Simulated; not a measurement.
# MgCl2O2H4, PBE: a self-consistent calculation at fixed positions

Program: an electronic-structure code (development build), plane waves with its own PAW datasets. The cell is strained, with displaced atoms. It was generated, and needn't be a real material.

## Input

Lengths are in Å, energies in eV and positions fractional. Keys for the starting density, mixing and convergence are left out.

```yaml
crystal:
  lattice:
    - [3.729268, 4.359866, -0.013412]
    - [3.789134, -4.411603, -0.068887]
    - [0.618377, -0.027364, -3.805422]
  atoms:
    - { symbol: Mg, position: [0.999822, 0.000499, 0.998262] }
    - { symbol: Cl, position: [0.243102, 0.243088, 0.430619] }
    - { symbol: Cl, position: [0.758664, 0.753919, 0.573875] }
    - { symbol: O, position: [0.238229, 0.765818, 0.002233] }
    - { symbol: O, position: [0.763702, 0.237416, 0.999813] }
    - { symbol: H, position: [0.390002, 0.771941, 0.854506] }
    - { symbol: H, position: [0.229887, 0.610494, 0.143779] }
    - { symbol: H, position: [0.607911, 0.23208, 0.15073] }
    - { symbol: H, position: [0.768753, 0.389735, 0.854061] }
kpoints:
  mp_grid: { grid: [3, 3, 5], shift: [0.5, 0.0, 0.5] }
magnetization:
  spin_polarized: false
scf:
  occupations: { method: fermi_dirac }
  lower_state_search: "off"
hamiltonian:
  pseudopotentials: { kind: paw }
  xc: pbe
basis:
  ecutwfc: 420
```

## Result

- Free energy: -5288.1635 eV per cell, -587.5737 eV per atom (its zero depends on the PAW datasets)
- Energy extrapolated to zero smearing: -5288.1635 eV per cell
- Valence electrons: 40
- k-points at the start of the run: 23
- Spin: not polarised

Electrons near each atom are the smooth valence density's integral over a sphere (radii in Å: Mg 1.40, Cl 1.28, O 0.95, H 0.66). The spheres may overlap, only waves up to 11 Å⁻¹ are summed, and the values aren't ionic charges.

| Atom | Electrons |
|---|---|
| Mg 1 | 8.99 |
| Cl 2 | 6.23 |
| Cl 3 | 6.23 |
| O 4 | 5.99 |
| O 5 | 5.98 |
| H 6 | 1.00 |
| H 7 | 0.99 |
| H 8 | 0.94 |
| H 9 | 1.00 |

Long-wave Fourier components of the smooth valence density, as its integral over the cell times exp(-iG·r), in electrons:

| h k l | d, Å | Re | Im |
|---|---|---|---|
| 0 1 0 | 5.691 | 9.07 | -0.03 |
| 1 0 0 | 5.627 | 9.10 | 0.00 |
| 1 -1 0 | 4.385 | 5.85 | -0.19 |
| 0 0 1 | 3.798 | 10.9 | 0.13 |
| 1 1 0 | 3.704 | 9.94 | -0.22 |
| 0 1 1 | 3.385 | 3.70 | 0.08 |
| 1 0 1 | 3.343 | 3.41 | 0.15 |
| 1 0 -1 | 2.984 | 10.5 | -0.07 |
| 0 1 -1 | 2.974 | 10.5 | -0.02 |
| 1 1 1 | 2.912 | 23.3 | -0.21 |
| 1 -1 -1 | 2.889 | -8.71 | -0.13 |
| 1 -1 1 | 2.854 | -8.48 | 0.29 |
| 0 2 0 | 2.846 | -9.00 | 0.03 |
| 2 0 0 | 2.814 | -8.82 | 0.18 |

This state isn't known to be the ground state.
